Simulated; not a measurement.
# Au2Zr2, r2SCAN: a self-consistent calculation at fixed positions

Program: an electronic-structure code (development build), plane waves with its own PAW datasets. The cell is a slab in vacuum. It was generated, and needn't be a real material.

## Input

Lengths are in Å, energies in eV and positions fractional. Keys for the starting density, mixing and convergence are left out.

```yaml
crystal:
  lattice:
    - [6.604762, 0.0, 0.0]
    - [0.026206, 3.516824, 0.0]
    - [0.0, 0.0, 18.9837381]
  atoms:
    - { symbol: Au, position: [0.088574, 0.981315, 0.44775165] }
    - { symbol: Au, position: [0.879284, 0.528527, 0.53671683] }
    - { symbol: Zr, position: [0.626745, 0.94804, 0.46155657] }
    - { symbol: Zr, position: [0.337258, 0.470059, 0.55224835] }
kpoints:
  mp_grid: { grid: [3, 5, 1], shift: [0.0, 0.5, 0.0] }
magnetization:
  spin_polarized: false
scf:
  occupations: { method: fermi_dirac }
  lower_state_search: "off"
hamiltonian:
  pseudopotentials: { kind: paw }
  xc: r2scan
efield:
  axis: 3
  dipole_correction: true
basis:
  ecutwfc: 500
```

## Result

- Free energy: -34713.3611 eV per cell, -8678.3403 eV per atom (its zero depends on the PAW datasets)
- Energy extrapolated to zero smearing: -34713.2793 eV per cell
- Valence electrons: 62
- k-points at the start of the run: 8
- Spin: not polarised

Electrons near each atom are the smooth valence density's integral over a sphere (radii in Å: Au 1.40, Zr 1.40). The spheres may overlap, only waves up to 11 Å⁻¹ are summed, and the values aren't ionic charges.

| Atom | Electrons |
|---|---|
| Au 1 | 17.77 |
| Au 2 | 17.87 |
| Zr 3 | 9.86 |
| Zr 4 | 9.77 |

Long-wave Fourier components of the smooth valence density, as its integral over the cell times exp(-iG·r), in electrons:

| h k l | d, Å | Re | Im |
|---|---|---|---|
| 0 0 1 | 18.984 | -58.5 | -0.79 |
| 0 0 2 | 9.492 | 49.0 | 1.37 |
| 1 0 0 | 6.605 | 14.8 | 1.35 |
| 0 0 3 | 6.328 | -35.6 | -1.58 |
| 1 0 1 | 6.238 | -15.3 | -3.60 |
| 1 0 -1 | 6.238 | -12.6 | 0.11 |
| 1 0 2 | 5.421 | 14.4 | 5.95 |
| 1 0 -2 | 5.421 | 9.09 | -0.39 |
| 0 0 4 | 4.746 | 20.8 | 1.34 |
| 1 0 3 | 4.569 | -12.2 | -7.69 |
| 1 0 -3 | 4.569 | -4.84 | -0.54 |
| 1 0 4 | 3.854 | 9.23 | 8.31 |
| 1 0 -4 | 3.854 | 0.50 | 2.33 |
| 0 0 5 | 3.797 | -7.17 | -0.68 |

This state isn't known to be the ground state.
